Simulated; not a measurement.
# Cu2O4Ca4Ge4, a composed functional: a self-consistent calculation at fixed positions

Program: an electronic-structure code (development build), plane waves with its own PAW datasets. The cell is a slab in vacuum. It was generated, and needn't be a real material.

## Input

Lengths are in Å, energies in eV and positions fractional. Keys for the starting density, mixing and convergence are left out.

```yaml
crystal:
  lattice:
    - [3.648137, 0.0, 0.0]
    - [1.666472, -8.366595, 0.0]
    - [0.0, 0.0, 23.11334431]
  atoms:
    - { symbol: Cu, position: [0.996089, 0.031509, 0.39591883] }
    - { symbol: Cu, position: [0.938883, 0.157609, 0.54621876] }
    - { symbol: O, position: [0.473913, 0.030684, 0.38253514] }
    - { symbol: O, position: [0.456801, 0.161517, 0.54327303] }
    - { symbol: O, position: [0.962152, 0.105986, 0.46363806] }
    - { symbol: O, position: [0.884082, 0.200985, 0.63082365] }
    - { symbol: Ca, position: [0.352306, 0.272367, 0.45316764] }
    - { symbol: Ca, position: [0.276107, 0.376971, 0.60657179] }
    - { symbol: Ca, position: [0.544795, 0.91986, 0.47675307] }
    - { symbol: Ca, position: [0.413609, 0.055609, 0.63224707] }
    - { symbol: Ge, position: [0.15314, 0.72229, 0.41872311] }
    - { symbol: Ge, position: [0.072263, 0.834282, 0.57314539] }
    - { symbol: Ge, position: [0.880794, 0.375558, 0.36775293] }
    - { symbol: Ge, position: [0.828082, 0.481312, 0.50930172] }
kpoints:
  mp_grid: { grid: [5, 2, 1], shift: [0.0, 0.0, 0.0] }
magnetization:
  spin_polarized: false
scf:
  occupations: { method: fermi_dirac }
  lower_state_search: "off"
hamiltonian:
  pseudopotentials: { kind: paw }
  xc: { exchange: pbe, correlation: lda }
efield:
  axis: 3
  dipole_correction: true
  amplitude: -0.099
basis:
  ecutwfc: 420
```

## Result

- Free energy: -40288.3707 eV per cell, -2877.7408 eV per atom (its zero depends on the PAW datasets)
- Energy extrapolated to zero smearing: -40288.2566 eV per cell
- Valence electrons: 158
- k-points at the start of the run: 6
- Spin: not polarised

Electrons near each atom are the smooth valence density's integral over a sphere (radii in Å: Cu 1.40, O 0.95, Ca 1.40, Ge 1.40). The spheres may overlap, only waves up to 11 Å⁻¹ are summed, and the values aren't ionic charges.

| Atom | Electrons |
|---|---|
| Cu 1 | 19.96 |
| Cu 2 | 19.79 |
| O 3 | 5.70 |
| O 4 | 5.86 |
| O 5 | 5.89 |
| O 6 | 5.73 |
| Ca 7 | 8.88 |
| Ca 8 | 8.60 |
| Ca 9 | 8.75 |
| Ca 10 | 8.85 |
| Ge 11 | 12.60 |
| Ge 12 | 12.75 |
| Ge 13 | 12.50 |
| Ge 14 | 12.78 |

Long-wave Fourier components of the smooth valence density, as its integral over the cell times exp(-iG·r), in electrons:

| h k l | d, Å | Re | Im |
|---|---|---|---|
| 0 0 1 | 23.113 | -135 | -6.47 |
| 0 0 2 | 11.557 | 76.8 | 9.25 |
| 0 1 0 | 8.367 | 33.6 | -34.3 |
| 0 1 1 | 7.867 | -23.6 | 28.5 |
| 0 1 -1 | 7.867 | -33.0 | 26.7 |
| 0 0 3 | 7.704 | -13.7 | -6.17 |
| 0 1 2 | 6.777 | 6.28 | -11.5 |
| 0 1 -2 | 6.777 | 23.2 | -12.7 |
| 0 0 4 | 5.778 | -27.6 | -2.20 |
| 0 1 3 | 5.668 | 12.2 | -5.48 |
| 0 1 -3 | 5.668 | -8.96 | 1.88 |
| 0 1 4 | 4.755 | -25.5 | 10.4 |
| 0 1 -4 | 4.755 | -3.63 | 0.59 |
| 0 0 5 | 4.623 | 36.3 | 12.6 |

This state isn't known to be the ground state.
